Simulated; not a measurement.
# NaAs, a composed functional: a self-consistent calculation at fixed positions

Program: an electronic-structure code (development build), plane waves with its own PAW datasets. The cell is a known structure type with other elements put in, at an estimated volume. It was generated, and needn't be a real material.

## Input

Lengths are in Å, energies in eV and positions fractional. Keys for the starting density, mixing and convergence are left out.

```yaml
crystal:
  lattice:
    - [0.0, 2.936631, 2.936631]
    - [2.936631, 0.0, 2.936631]
    - [2.936631, 2.936631, 0.0]
  atoms:
    - { symbol: Na, position: [0.0, 0.0, 0.0] }
    - { symbol: As, position: [0.25, 0.25, 0.25] }
kpoints:
  mp_grid: { grid: [3, 3, 3], shift: [0, 0, 0] }
magnetization:
  spin_polarized: false
scf:
  occupations: { method: cold, width: 0.0172 }
hamiltonian:
  pseudopotentials: { kind: paw }
  xc:
    exchange: pbe
    correlation: pbe
    exx: { coeff: 0.378, omega: 0.206 }
basis:
  ecutwfc: 420
```

## Result

The hybrid ran on the mesh above. Its free energy and density were then corrected to a 5×5×5 mesh, by adding the change that a PBE run showed between the two meshes.

- Free energy: -6341.9751 eV per cell, -3170.9876 eV per atom (its zero depends on the PAW datasets)
- Valence electrons: 24
- k-points at the start of the run: 4
- Spin: not polarised

Electrons near each atom are the smooth valence density's integral over a sphere (radii in Å: Na 1.40, As 1.40). The spheres may overlap, only waves up to 11 Å⁻¹ are summed, and the values aren't ionic charges.

| Atom | Electrons |
|---|---|
| Na 1 | 8.68 |
| As 2 | 13.74 |

Long-wave Fourier components of the smooth valence density, as the integral over the cell of the density times exp(-iG·r), in electrons:

| h k l | d, Å | Re | Im |
|---|---|---|---|
| 0 0 1 | 3.391 | 6.93 | -10.8 |
| 0 1 0 | 3.391 | 6.93 | -10.8 |
| 1 0 0 | 3.391 | 6.93 | -10.8 |
| 1 1 1 | 3.391 | 6.93 | 10.8 |
| 0 1 1 | 2.937 | -3.22 | 0.00 |
| 1 0 1 | 2.937 | -3.22 | 0.00 |
| 1 1 0 | 2.937 | -3.22 | 0.00 |
| 0 1 -1 | 2.076 | 12.9 | 0.00 |
| 1 0 -1 | 2.076 | 12.9 | 0.00 |
| 1 1 2 | 2.076 | 12.9 | 0.00 |
| 1 2 1 | 2.076 | 12.9 | 0.00 |
| 1 -1 0 | 2.076 | 12.9 | 0.00 |
| 2 1 1 | 2.076 | 12.9 | 0.00 |
| 0 1 2 | 1.771 | 4.81 | 6.27 |

A later search on this cell and these settings reached a state 12 meV per atom lower, so the state above isn't the ground state.
